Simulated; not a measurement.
# EuCu5, PBE with spin-orbit coupling: a self-consistent calculation at fixed positions

Program: an electronic-structure code (development build), plane waves with its own PAW datasets. The cell is a known structure type with other elements put in, at an estimated volume. It was generated, and needn't be a real material.

## Input

Lengths are in Å, energies in eV and positions fractional. Keys for the starting density, mixing and convergence are left out.

```yaml
crystal:
  lattice:
    - [2.66935798, 4.62345907, 0.0]
    - [-2.66935798, 4.62345907, 0.0]
    - [0.0, 0.0, 4.14672062]
  atoms:
    - { symbol: Eu, position: [0.0, 0.0, 0.0], spin: 7, spin_axis: [0.0, 0.0, 1.0] }
    - { symbol: Cu, position: [0.3333, 0.3334, 0.0], spin: 1, spin_axis: [0.0, 0.0, 1.0] }
    - { symbol: Cu, position: [0.6666, 0.6667, 0.0], spin: 1, spin_axis: [0.0, 0.0, 1.0] }
    - { symbol: Cu, position: [0.5, 0.5, 0.5], spin: 1, spin_axis: [0.0, 0.0, 1.0] }
    - { symbol: Cu, position: [0.5, 0.0, 0.5], spin: 1, spin_axis: [0.0, 0.0, 1.0] }
    - { symbol: Cu, position: [0.0, 0.5, 0.5], spin: 1, spin_axis: [0.0, 0.0, 1.0] }
kpoints:
  mp_grid: { grid: [4, 4, 4], shift: [0.0, 0.0, 0.5] }
magnetization:
  noncollinear: true
  spin_orbit: true
scf:
  occupations: { method: fermi_dirac }
hamiltonian:
  pseudopotentials: { kind: paw_fr }
  xc: pbe
basis:
  ecutwfc: 420
```

## Result

- Free energy: -41904.0599 eV per cell, -6984.0100 eV per atom (its zero depends on the PAW datasets)
- Energy extrapolated to zero smearing: -41903.9615 eV per cell
- Valence electrons: 112
- k-points at the start of the run: 20
- Spin: spinor wavefunctions
- Total spin moment of the cell: about (0.0, 0.0, 7.0) μB

Electrons near each atom are the smooth valence density's integral over a sphere (radii in Å: Eu 1.40, Cu 1.40). The spheres may overlap, only waves up to 11 Å⁻¹ are summed, and the values aren't ionic charges. The spin moments are the program's own, under a smooth weight round each atom that overlaps its neighbours', so an atom can show some of a neighbour's spin and they needn't add up to the total.

| Atom | Electrons | Spin moment (x, y, z), μB |
|---|---|---|
| Eu 1 | 14.65 | 0.00, 0.00, 6.29 |
| Cu 2 | 18.56 | 0.00, 0.00, 0.02 |
| Cu 3 | 18.56 | 0.00, 0.00, 0.02 |
| Cu 4 | 18.57 | 0.00, 0.00, 0.03 |
| Cu 5 | 18.56 | 0.00, 0.00, 0.03 |
| Cu 6 | 18.56 | 0.00, 0.00, 0.03 |

Long-wave Fourier components of the smooth valence density, as its integral over the cell times exp(-iG·r), in electrons:

| h k l | d, Å | Re | Im |
|---|---|---|---|
| 0 1 0 | 4.623 | -20.8 | 0.01 |
| 1 0 0 | 4.623 | -20.8 | -0.01 |
| 1 1 0 | 4.623 | -20.8 | 0.00 |
| 0 0 1 | 4.147 | -4.13 | 0.00 |
| 0 1 1 | 3.087 | 9.94 | 0.00 |
| 0 1 -1 | 3.087 | 9.94 | 0.00 |
| 1 0 1 | 3.087 | 9.94 | 0.00 |
| 1 0 -1 | 3.087 | 9.94 | 0.00 |
| 1 1 1 | 3.087 | 9.95 | 0.00 |
| 1 1 -1 | 3.087 | 9.95 | 0.00 |
| 1 -1 0 | 2.669 | 22.4 | 0.02 |
| 1 2 0 | 2.669 | 22.4 | -0.01 |
| 2 1 0 | 2.669 | 22.4 | 0.01 |
| 0 2 0 | 2.312 | 32.6 | 0.01 |

This state isn't known to be the ground state.
